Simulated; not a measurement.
# La4O4Ti2Se4, a composed functional: a self-consistent calculation at fixed positions

Program: an electronic-structure code (development build), plane waves with its own PAW datasets. The cell is a known structure type with other elements put in, at an estimated volume. It was generated, and needn't be a real material.

## Input

Lengths are in Å, energies in eV and positions fractional. Keys for the starting density, mixing and convergence are left out.

```yaml
crystal:
  lattice:
    - [3.962548, 0.0, 0.0]
    - [0.0, 3.962548, 0.0]
    - [0.0, 0.0, 18.229224]
  atoms:
    - { symbol: La, position: [0.5, 0.0, 0.18464] }
    - { symbol: La, position: [0.5, 0.0, 0.68464] }
    - { symbol: La, position: [0.0, 0.5, 0.31536] }
    - { symbol: La, position: [0.0, 0.5, 0.81536] }
    - { symbol: O, position: [0.0, 0.0, 0.24891] }
    - { symbol: O, position: [0.5, 0.5, 0.74891] }
    - { symbol: O, position: [0.5, 0.5, 0.25109] }
    - { symbol: O, position: [0.0, 0.0, 0.75109] }
    - { symbol: Ti, position: [0.0, 0.0, 0.0] }
    - { symbol: Ti, position: [0.5, 0.5, 0.5] }
    - { symbol: Se, position: [0.0, 0.5, 0.59314] }
    - { symbol: Se, position: [0.0, 0.5, 0.09314] }
    - { symbol: Se, position: [0.5, 0.0, 0.90686] }
    - { symbol: Se, position: [0.5, 0.0, 0.40686] }
kpoints:
  mp_grid: { grid: [5, 5, 1], shift: [0.5, 0.5, 0.0] }
magnetization:
  spin_polarized: false
scf:
  occupations: { method: fermi_dirac, width: 0.0213 }
  lower_state_search: "off"
hamiltonian:
  pseudopotentials: { kind: paw }
  xc: { exchange: { pbe: 0.2, b88: 0.8 }, correlation: vwn5 }
basis:
  ecutwfc: 420
```

## Result

- Free energy: -54790.3390 eV per cell, -3913.5956 eV per atom (its zero depends on the PAW datasets)
- Energy extrapolated to zero smearing: -54790.3221 eV per cell
- Valence electrons: 156
- k-points at the start of the run: 6
- Spin: not polarised

Electrons near each atom are the smooth valence density's integral over a sphere (radii in Å: La 1.40, O 0.95, Ti 1.40, Se 1.40). The spheres may overlap, only waves up to 11 Å⁻¹ are summed, and the values aren't ionic charges.

| Atom | Electrons |
|---|---|
| La 1 | 8.38 |
| La 2 | 8.38 |
| La 3 | 8.38 |
| La 4 | 8.38 |
| O 5 | 5.82 |
| O 6 | 5.82 |
| O 7 | 5.82 |
| O 8 | 5.82 |
| Ti 9 | 10.75 |
| Ti 10 | 10.75 |
| Se 11 | 15.20 |
| Se 12 | 15.20 |
| Se 13 | 15.20 |
| Se 14 | 15.20 |

Long-wave Fourier components of the smooth valence density, as its integral over the cell times exp(-iG·r), in electrons:

| h k l | d, Å | Re | Im |
|---|---|---|---|
| 0 0 2 | 9.115 | -3.52 | 0.00 |
| 0 0 4 | 4.557 | 1.13 | 0.00 |
| 0 1 1 | 3.872 | 17.3 | 0.00 |
| 0 1 -1 | 3.872 | 17.3 | 0.00 |
| 1 0 1 | 3.872 | 17.3 | 0.00 |
| 1 0 -1 | 3.872 | 17.3 | 0.00 |
| 0 1 2 | 3.634 | 0.00 | 29.3 |
| 0 1 -2 | 3.634 | 0.00 | -29.3 |
| 1 0 2 | 3.634 | 0.00 | -29.3 |
| 1 0 -2 | 3.634 | 0.00 | 29.3 |
| 0 1 3 | 3.319 | 15.3 | 0.00 |
| 0 1 -3 | 3.319 | 15.3 | 0.00 |
| 1 0 3 | 3.319 | 15.3 | 0.00 |
| 1 0 -3 | 3.319 | 15.3 | 0.00 |

This state isn't known to be the ground state.
